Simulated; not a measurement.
# GeLa3S6, a composed functional: a self-consistent calculation at fixed positions

Program: an electronic-structure code (development build), plane waves with its own PAW datasets. The cell is a crystal's, with a point defect. It was generated, and needn't be a real material.

## Input

Lengths are in Å, energies in eV and positions fractional. Keys for the starting density, mixing and convergence are left out.

```yaml
crystal:
  lattice:
    - [3.882543, 0.019176, 0.013336]
    - [1.910361, -6.265581, 0.016191]
    - [-0.032612, 0.014446, -9.545471]
  atoms:
    - { symbol: Ge, position: [0.721234, 0.50257, 0.732203] }
    - { symbol: La, position: [0.328326, 0.496618, 0.24333] }
    - { symbol: S, position: [0.069056, 0.807775, 0.750633] }
    - { symbol: S, position: [0.898216, 0.164653, 0.239632] }
    - { symbol: La, position: [0.020406, 0.976645, 0.01089] }
    - { symbol: La, position: [0.013187, 0.999291, 0.49671] }
    - { symbol: S, position: [0.3549, 0.302522, 0.930146] }
    - { symbol: S, position: [0.623497, 0.729565, 0.431309] }
    - { symbol: S, position: [0.622054, 0.711167, 0.078946] }
    - { symbol: S, position: [0.316946, 0.306253, 0.553084] }
kpoints:
  mp_grid: { grid: [5, 3, 2], shift: [0.5, 0.0, 0.0] }
magnetization:
  spin_polarized: false
scf:
  occupations: { method: gaussian, width: 0.1436 }
  lower_state_search: "off"
hamiltonian:
  pseudopotentials: { kind: paw }
  xc:
    exchange: { pbe: { weight: 1.0, kappa: 0.804, mu: 0.1627 } }
    correlation: pbesol
basis:
  ecutwfc: 420
```

## Result

- Free energy: -28254.4250 eV per cell, -2825.4425 eV per atom (its zero depends on the PAW datasets)
- Energy extrapolated to zero smearing: -28254.3803 eV per cell
- Valence electrons: 83
- k-points at the start of the run: 16
- Spin: not polarised

Electrons near each atom are the smooth valence density's integral over a sphere (radii in Å: Ge 1.40, La 1.40, S 1.32). The spheres may overlap, only waves up to 11 Å⁻¹ are summed, and the values aren't ionic charges.

| Atom | Electrons |
|---|---|
| Ge 1 | 12.32 |
| La 2 | 8.30 |
| S 3 | 5.32 |
| S 4 | 5.59 |
| La 5 | 8.46 |
| La 6 | 8.43 |
| S 7 | 5.20 |
| S 8 | 5.45 |
| S 9 | 5.54 |
| S 10 | 5.30 |

Long-wave Fourier components of the smooth valence density, as its integral over the cell times exp(-iG·r), in electrons:

| h k l | d, Å | Re | Im |
|---|---|---|---|
| 0 0 1 | 9.545 | -1.08 | 1.85 |
| 0 1 0 | 6.275 | -4.99 | 2.02 |
| 0 1 -1 | 5.251 | 2.02 | 6.85 |
| 0 1 1 | 5.236 | -0.47 | -5.49 |
| 0 0 2 | 4.773 | -1.46 | -4.03 |
| 0 1 -2 | 3.804 | 21.0 | -2.38 |
| 0 1 2 | 3.793 | 21.9 | 2.27 |
| 1 0 0 | 3.719 | 3.63 | 3.98 |
| 1 1 0 | 3.699 | 12.5 | -5.33 |
| 1 0 -1 | 3.472 | 6.66 | -2.30 |
| 1 0 1 | 3.459 | -7.14 | 0.32 |
| 1 1 -1 | 3.458 | -5.33 | 3.61 |
| 1 1 1 | 3.440 | 7.54 | 0.23 |
| 0 0 3 | 3.182 | 0.52 | -6.65 |

This state isn't known to be the ground state.
